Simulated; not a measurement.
# O9P3KNi, PBE: a self-consistent calculation at fixed positions

Program: an electronic-structure code (development build), plane waves with its own PAW datasets. The cell is strained, with displaced atoms. It was generated, and needn't be a real material.

## Input

Lengths are in Å, energies in eV and positions fractional. Keys for the starting density, mixing and convergence are left out.

```yaml
crystal:
  lattice:
    - [5.153438, 2.929805, 2.432953]
    - [-5.083031, 3.022019, 2.164536]
    - [0.115064, -6.093907, 2.476821]
  atoms:
    - { symbol: O, position: [0.636239, 0.901454, 0.942156] }
    - { symbol: O, position: [0.94689, 0.643261, 0.901692] }
    - { symbol: O, position: [0.904974, 0.951538, 0.645412] }
    - { symbol: P, position: [0.477298, 0.027731, 0.898407] }
    - { symbol: P, position: [0.899487, 0.480266, 0.03146] }
    - { symbol: P, position: [0.034198, 0.894358, 0.477776] }
    - { symbol: O, position: [0.274311, 0.866101, 0.617101] }
    - { symbol: O, position: [0.627873, 0.2796, 0.869442] }
    - { symbol: O, position: [0.868766, 0.619199, 0.273461] }
    - { symbol: K, position: [0.492663, 0.494976, 0.501128] }
    - { symbol: O, position: [0.371336, 0.103919, 0.065397] }
    - { symbol: O, position: [0.060281, 0.359886, 0.097199] }
    - { symbol: O, position: [0.099811, 0.062679, 0.365556] }
    - { symbol: Ni, position: [0.997294, 0.997343, 0.000761] }
kpoints:
  mp_grid: { grid: [3, 4, 3], shift: [0.0, 0.5, 0.5] }
magnetization:
  spin_polarized: false
scf:
  occupations: { method: fermi_dirac }
  lower_state_search: "off"
hamiltonian:
  pseudopotentials: { kind: paw }
  xc: pbe
basis:
  ecutwfc: 420
```

## Result

- Free energy: -14755.8370 eV per cell, -1053.9884 eV per atom (its zero depends on the PAW datasets)
- Energy extrapolated to zero smearing: -14755.7070 eV per cell
- Valence electrons: 96
- k-points at the start of the run: 18
- Spin: not polarised

Electrons near each atom are the smooth valence density's integral over a sphere (radii in Å: O 0.95, P 1.39, K 1.40, Ni 1.38). The spheres may overlap, only waves up to 11 Å⁻¹ are summed, and the values aren't ionic charges.

| Atom | Electrons |
|---|---|
| O 1 | 5.89 |
| O 2 | 5.84 |
| O 3 | 5.81 |
| P 4 | 9.05 |
| P 5 | 9.04 |
| P 6 | 8.96 |
| O 7 | 5.90 |
| O 8 | 5.95 |
| O 9 | 5.99 |
| K 10 | 7.81 |
| O 11 | 5.92 |
| O 12 | 5.89 |
| O 13 | 5.88 |
| Ni 14 | 17.43 |

Long-wave Fourier components of the smooth valence density, as the integral over the cell of the density times exp(-iG·r), in electrons:

| h k l | d, Å | Re | Im |
|---|---|---|---|
| 0 0 1 | 5.680 | 22.9 | 3.20 |
| 1 0 0 | 5.590 | 22.9 | 3.11 |
| 0 1 0 | 5.382 | 22.6 | 2.95 |
| 0 1 -1 | 5.239 | 18.1 | -17.1 |
| 1 0 -1 | 5.165 | 18.1 | 18.4 |
| 1 -1 0 | 5.112 | 17.5 | -17.2 |
| 1 -1 1 | 3.902 | -5.88 | -6.03 |
| 1 1 -1 | 3.748 | -5.31 | -6.14 |
| 1 -1 -1 | 3.705 | -4.42 | 5.83 |
| 1 0 1 | 3.361 | 7.43 | -0.01 |
| 0 1 1 | 3.251 | 7.32 | -0.91 |
| 1 1 0 | 3.248 | 8.02 | -0.58 |
| 0 1 -2 | 3.157 | 14.6 | 0.89 |
| 1 0 -2 | 3.087 | 15.4 | -0.86 |

This state isn't known to be the ground state. Spin polarisation was switched off, and a magnetic state may lie much lower.
